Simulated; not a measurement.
# H8Ru2Mg4, r2SCAN: a self-consistent calculation at fixed positions

Program: an electronic-structure code (development build), plane waves with its own PAW datasets. The cell is strained, with displaced atoms. It was generated, and needn't be a real material.

## Input

Lengths are in Å, energies in eV and positions fractional. Keys for the starting density, mixing and convergence are left out.

```yaml
crystal:
  lattice:
    - [3.567766, 4.285324, -0.109866]
    - [3.450075, -4.187304, -0.065281]
    - [0.1206, 0.025569, -4.849378]
  atoms:
    - { symbol: H, position: [0.266037, 0.74563, 0.521551] }
    - { symbol: H, position: [0.743237, 0.263787, 0.029102] }
    - { symbol: H, position: [0.706617, 0.278032, 0.45624] }
    - { symbol: H, position: [0.313128, 0.723758, 0.966193] }
    - { symbol: Ru, position: [0.123657, 0.851101, 0.72326] }
    - { symbol: Ru, position: [0.853164, 0.165545, 0.242346] }
    - { symbol: H, position: [0.898555, 0.635274, 0.729011] }
    - { symbol: H, position: [0.129861, 0.350831, 0.267467] }
    - { symbol: H, position: [0.674372, 0.846681, 0.281574] }
    - { symbol: H, position: [0.316389, 0.113911, 0.768286] }
    - { symbol: Mg, position: [0.639132, 0.948024, 0.69775] }
    - { symbol: Mg, position: [0.341228, 0.089832, 0.234362] }
    - { symbol: Mg, position: [0.960403, 0.668429, 0.30382] }
    - { symbol: Mg, position: [0.054487, 0.351354, 0.741228] }
kpoints:
  mp_grid: { grid: [4, 4, 4], shift: [0.5, 0.5, 0.0] }
magnetization:
  spin_polarized: false
scf:
  occupations: { method: fermi_dirac, width: 0.0204 }
  lower_state_search: "off"
hamiltonian:
  pseudopotentials: { kind: paw }
  xc: r2scan
basis:
  ecutwfc: 500
```

## Result

- Free energy: -19617.0825 eV per cell, -1401.2202 eV per atom (its zero depends on the PAW datasets)
- Energy extrapolated to zero smearing: -19617.0825 eV per cell
- Valence electrons: 80
- k-points at the start of the run: 32
- Spin: not polarised

Electrons near each atom are the smooth valence density's integral over a sphere (radii in Å: H 0.66, Ru 1.40, Mg 1.40). The spheres may overlap, only waves up to 11 Å⁻¹ are summed, and the values aren't ionic charges.

| Atom | Electrons |
|---|---|
| H 1 | 0.88 |
| H 2 | 0.94 |
| H 3 | 0.80 |
| H 4 | 0.64 |
| Ru 5 | 15.93 |
| Ru 6 | 15.96 |
| H 7 | 0.80 |
| H 8 | 0.72 |
| H 9 | 0.66 |
| H 10 | 0.74 |
| Mg 11 | 9.03 |
| Mg 12 | 8.98 |
| Mg 13 | 9.27 |
| Mg 14 | 9.13 |

Long-wave Fourier components of the smooth valence density, as the integral over the cell of the density times exp(-iG·r), in electrons:

| h k l | d, Å | Re | Im |
|---|---|---|---|
| 1 0 0 | 5.474 | 24.4 | -0.14 |
| 0 1 0 | 5.329 | 20.8 | -1.92 |
| 0 0 1 | 4.845 | -7.01 | -0.24 |
| 1 -1 0 | 4.235 | -16.5 | -1.49 |
| 1 0 1 | 3.712 | 7.48 | -0.34 |
| 0 1 1 | 3.643 | -14.5 | -4.89 |
| 1 0 -1 | 3.550 | -12.9 | -2.25 |
| 0 1 -1 | 3.529 | 12.0 | -5.68 |
| 1 1 0 | 3.505 | -2.82 | 2.08 |
| 1 -1 1 | 3.204 | -3.58 | 1.10 |
| 1 -1 -1 | 3.174 | 7.03 | 2.06 |
| 1 1 1 | 2.909 | 2.20 | -4.36 |
| 1 1 -1 | 2.775 | 2.34 | -2.68 |
| 2 0 0 | 2.737 | 2.05 | -1.81 |

This state isn't known to be the ground state.
